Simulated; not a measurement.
# Sc10Pb6, PBE: a self-consistent calculation at fixed positions

Program: an electronic-structure code (development build), plane waves with its own PAW datasets. The cell matches entry 2310215 of the Crystallography Open Database, at 0.997 times its volume per atom.

## Input

Lengths are in Å, energies in eV and positions fractional. Keys for the starting density, mixing and convergence are left out.

```yaml
crystal:
  lattice:
    - [8.457381, 0.0, 0.0]
    - [-4.22869, 7.32431, 0.0]
    - [0.0, 0.0, 6.151004]
  atoms:
    - { symbol: Sc, position: [0.3333, 0.6667, 0.0] }
    - { symbol: Sc, position: [0.6666, 0.3333, 0.5] }
    - { symbol: Sc, position: [0.6667, 0.3333, 0.0] }
    - { symbol: Sc, position: [0.3334, 0.6667, 0.5] }
    - { symbol: Pb, position: [0.606, 0.0, 0.25] }
    - { symbol: Pb, position: [0.606, 0.606, 0.75] }
    - { symbol: Pb, position: [0.0, 0.606, 0.25] }
    - { symbol: Pb, position: [0.394, 0.0, 0.75] }
    - { symbol: Pb, position: [0.394, 0.394, 0.25] }
    - { symbol: Pb, position: [0.0, 0.394, 0.75] }
    - { symbol: Sc, position: [0.24, 0.0, 0.25] }
    - { symbol: Sc, position: [0.24, 0.24, 0.75] }
    - { symbol: Sc, position: [0.0, 0.24, 0.25] }
    - { symbol: Sc, position: [0.76, 0.0, 0.75] }
    - { symbol: Sc, position: [0.76, 0.76, 0.25] }
    - { symbol: Sc, position: [0.0, 0.76, 0.75] }
kpoints:
  mp_grid: { grid: [3, 3, 3], shift: [0.0, 0.0, 0.5] }
magnetization:
  spin_polarized: false
scf:
  occupations: { method: fermi_dirac }
  lower_state_search: "off"
hamiltonian:
  pseudopotentials: { kind: paw }
  xc: pbe
basis:
  ecutwfc: 420
```

## Result

- Free energy: -92804.1721 eV per cell, -5800.2608 eV per atom (its zero depends on the PAW datasets)
- Energy extrapolated to zero smearing: -92803.9730 eV per cell
- Valence electrons: 194
- k-points at the start of the run: 10
- Spin: not polarised

Electrons near each atom are the smooth valence density's integral over a sphere (radii in Å: Sc 1.40, Pb 1.40). The spheres may overlap, only waves up to 11 Å⁻¹ are summed, and the values aren't ionic charges.

| Atom | Electrons |
|---|---|
| Sc 1 | 9.56 |
| Sc 2 | 9.56 |
| Sc 3 | 9.56 |
| Sc 4 | 9.56 |
| Pb 5 | 12.32 |
| Pb 6 | 12.32 |
| Pb 7 | 12.32 |
| Pb 8 | 12.32 |
| Pb 9 | 12.32 |
| Pb 10 | 12.32 |
| Sc 11 | 9.41 |
| Sc 12 | 9.41 |
| Sc 13 | 9.41 |
| Sc 14 | 9.41 |
| Sc 15 | 9.41 |
| Sc 16 | 9.41 |

Long-wave Fourier components of the smooth valence density, as its integral over the cell times exp(-iG·r), in electrons:

| h k l | d, Å | Re | Im |
|---|---|---|---|
| 0 1 0 | 7.324 | -11.7 | 0.00 |
| 1 0 0 | 7.324 | -11.7 | 0.00 |
| 1 -1 0 | 7.324 | -11.7 | 0.00 |
| 1 1 0 | 4.229 | -8.35 | 0.00 |
| 1 -2 0 | 4.229 | -8.35 | 0.00 |
| 2 -1 0 | 4.229 | -8.35 | 0.00 |
| 0 2 0 | 3.662 | -2.47 | 0.00 |
| 2 0 0 | 3.662 | -2.45 | 0.00 |
| 2 -2 0 | 3.662 | -2.45 | 0.00 |
| 1 1 1 | 3.485 | 11.9 | 0.00 |
| 1 1 -1 | 3.485 | -11.9 | 0.00 |
| 1 -2 1 | 3.485 | 11.9 | 0.00 |
| 1 -2 -1 | 3.485 | -11.9 | 0.00 |
| 2 -1 1 | 3.485 | -11.9 | 0.00 |

This state isn't known to be the ground state.
